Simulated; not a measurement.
# Fe2Cr4S8, r2SCAN: a self-consistent calculation at fixed positions

Program: an electronic-structure code (development build), plane waves with its own PAW datasets. The cell is a known structure type with other elements put in, then strained and with its atoms displaced. It was generated, and needn't be a real material.

## Input

Lengths are in Å, energies in eV and positions fractional. Keys for the starting density, mixing and convergence are left out.

```yaml
crystal:
  lattice:
    - [0.004896, 4.817407, 4.784386]
    - [4.779842, 0.016574, 4.772709]
    - [4.804995, 4.830882, -0.008579]
  atoms:
    - { symbol: Fe, position: [0.981898, 0.969517, 0.010451] }
    - { symbol: Fe, position: [0.261768, 0.284188, 0.240083] }
    - { symbol: Cr, position: [0.638471, 0.588256, 0.596238] }
    - { symbol: Cr, position: [0.09819, 0.622455, 0.637646] }
    - { symbol: Cr, position: [0.656763, 0.63459, 0.121601] }
    - { symbol: Cr, position: [0.608992, 0.107627, 0.599572] }
    - { symbol: S, position: [0.419168, 0.374287, 0.376838] }
    - { symbol: S, position: [0.434863, 0.838093, 0.855099] }
    - { symbol: S, position: [0.431088, 0.377867, 0.819082] }
    - { symbol: S, position: [0.882559, 0.387811, 0.841187] }
    - { symbol: S, position: [0.85701, 0.391314, 0.369126] }
    - { symbol: S, position: [0.822949, 0.882255, 0.898457] }
    - { symbol: S, position: [0.400317, 0.823487, 0.371558] }
    - { symbol: S, position: [0.858234, 0.852137, 0.412456] }
kpoints:
  mp_grid: { grid: [3, 3, 3], shift: [0.5, 0.0, 0.5] }
magnetization:
  spin_polarized: false
scf:
  occupations: { method: cold, width: 0.0107 }
  lower_state_search: "off"
hamiltonian:
  pseudopotentials: { kind: paw }
  xc: r2scan
basis:
  ecutwfc: 500
```

## Result

- Free energy: -29749.0473 eV per cell, -2124.9319 eV per atom (its zero depends on the PAW datasets)
- Energy extrapolated to zero smearing: -29749.0470 eV per cell
- Valence electrons: 136
- k-points at the start of the run: 14
- Spin: not polarised

Electrons near each atom are the smooth valence density's integral over a sphere (radii in Å: Fe 1.40, Cr 1.40, S 1.32). The spheres may overlap, only waves up to 11 Å⁻¹ are summed, and the values aren't ionic charges.

| Atom | Electrons |
|---|---|
| Fe 1 | 15.99 |
| Fe 2 | 15.72 |
| Cr 3 | 14.51 |
| Cr 4 | 13.66 |
| Cr 5 | 14.40 |
| Cr 6 | 14.24 |
| S 7 | 5.81 |
| S 8 | 5.54 |
| S 9 | 5.71 |
| S 10 | 5.56 |
| S 11 | 5.83 |
| S 12 | 5.95 |
| S 13 | 5.62 |
| S 14 | 5.74 |

Long-wave Fourier components of the smooth valence density, as its integral over the cell times exp(-iG·r), in electrons:

| h k l | d, Å | Re | Im |
|---|---|---|---|
| 0 0 1 | 5.556 | -6.50 | 1.86 |
| 1 1 1 | 5.543 | -2.38 | -0.49 |
| 1 0 0 | 5.536 | -6.07 | 13.4 |
| 0 1 0 | 5.518 | -9.75 | 7.68 |
| 1 0 1 | 4.816 | 4.55 | 0.95 |
| 0 1 1 | 4.790 | 4.04 | 4.57 |
| 1 1 0 | 4.783 | -5.92 | 7.46 |
| 1 1 2 | 3.407 | 24.2 | 5.65 |
| 2 1 1 | 3.395 | 22.4 | -3.86 |
| 0 1 -1 | 3.392 | 24.1 | 2.86 |
| 1 0 -1 | 3.392 | 24.8 | -1.46 |
| 1 -1 0 | 3.385 | 24.2 | -3.63 |
| 1 2 1 | 3.377 | 24.5 | -12.1 |
| 1 0 2 | 2.906 | 18.9 | 25.8 |

This state isn't known to be the ground state.
